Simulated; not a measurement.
# Cd2Ru2, PBE: a self-consistent calculation at fixed positions

Program: an electronic-structure code (development build), plane waves with its own PAW datasets. The cell is a known structure type with other elements put in, then strained and with its atoms displaced. It was generated, and needn't be a real material.

## Input

Lengths are in Å, energies in eV and positions fractional. Keys for the starting density, mixing and convergence are left out.

```yaml
crystal:
  lattice:
    - [4.570902, -0.047568, 0.085546]
    - [-0.047568, 4.49941, 0.11407]
    - [0.069814, 0.093092, 3.741429]
  atoms:
    - { symbol: Cd, position: [0.020679, 0.469377, 0.45189] }
    - { symbol: Cd, position: [0.533383, 0.014428, 0.461528] }
    - { symbol: Ru, position: [0.993614, 0.982499, 0.952074] }
    - { symbol: Ru, position: [0.511431, 0.483881, 0.998559] }
kpoints:
  mp_grid: { grid: [4, 4, 5], shift: [0.0, 0.5, 0.0] }
magnetization:
  spin_polarized: false
scf:
  occupations: { method: fermi_dirac }
  lower_state_search: "off"
hamiltonian:
  pseudopotentials: { kind: paw }
  xc: pbe
basis:
  ecutwfc: 420
```

## Result

- Free energy: -28263.3168 eV per cell, -7065.8292 eV per atom (its zero depends on the PAW datasets)
- Energy extrapolated to zero smearing: -28263.1702 eV per cell
- Valence electrons: 72
- k-points at the start of the run: 40
- Spin: not polarised

Electrons near each atom are the smooth valence density's integral over a sphere (radii in Å: Cd 1.40, Ru 1.40). The spheres may overlap, only waves up to 11 Å⁻¹ are summed, and the values aren't ionic charges.

| Atom | Electrons |
|---|---|
| Cd 1 | 18.83 |
| Cd 2 | 18.84 |
| Ru 3 | 14.77 |
| Ru 4 | 14.79 |

Long-wave Fourier components of the smooth valence density, as its integral over the cell times exp(-iG·r), in electrons:

| h k l | d, Å | Re | Im |
|---|---|---|---|
| 1 0 0 | 4.568 | 0.24 | 2.73 |
| 0 1 0 | 4.494 | 0.22 | -4.54 |
| 0 0 1 | 3.736 | -7.06 | -4.72 |
| 1 -1 0 | 3.240 | -7.04 | 3.68 |
| 1 1 0 | 3.168 | -7.15 | 5.09 |
| 0 1 1 | 2.947 | -2.17 | 7.05 |
| 1 0 1 | 2.947 | -0.34 | 1.93 |
| 1 0 -1 | 2.839 | -0.38 | -1.84 |
| 0 1 -1 | 2.804 | 0.50 | 0.21 |
| 1 1 1 | 2.494 | 37.5 | 7.22 |
| 1 -1 -1 | 2.459 | 34.9 | -15.0 |
| 1 -1 1 | 2.436 | 37.7 | 1.66 |
| 1 1 -1 | 2.345 | 34.6 | -9.22 |
| 2 0 0 | 2.284 | 34.2 | -7.55 |

This state isn't known to be the ground state.
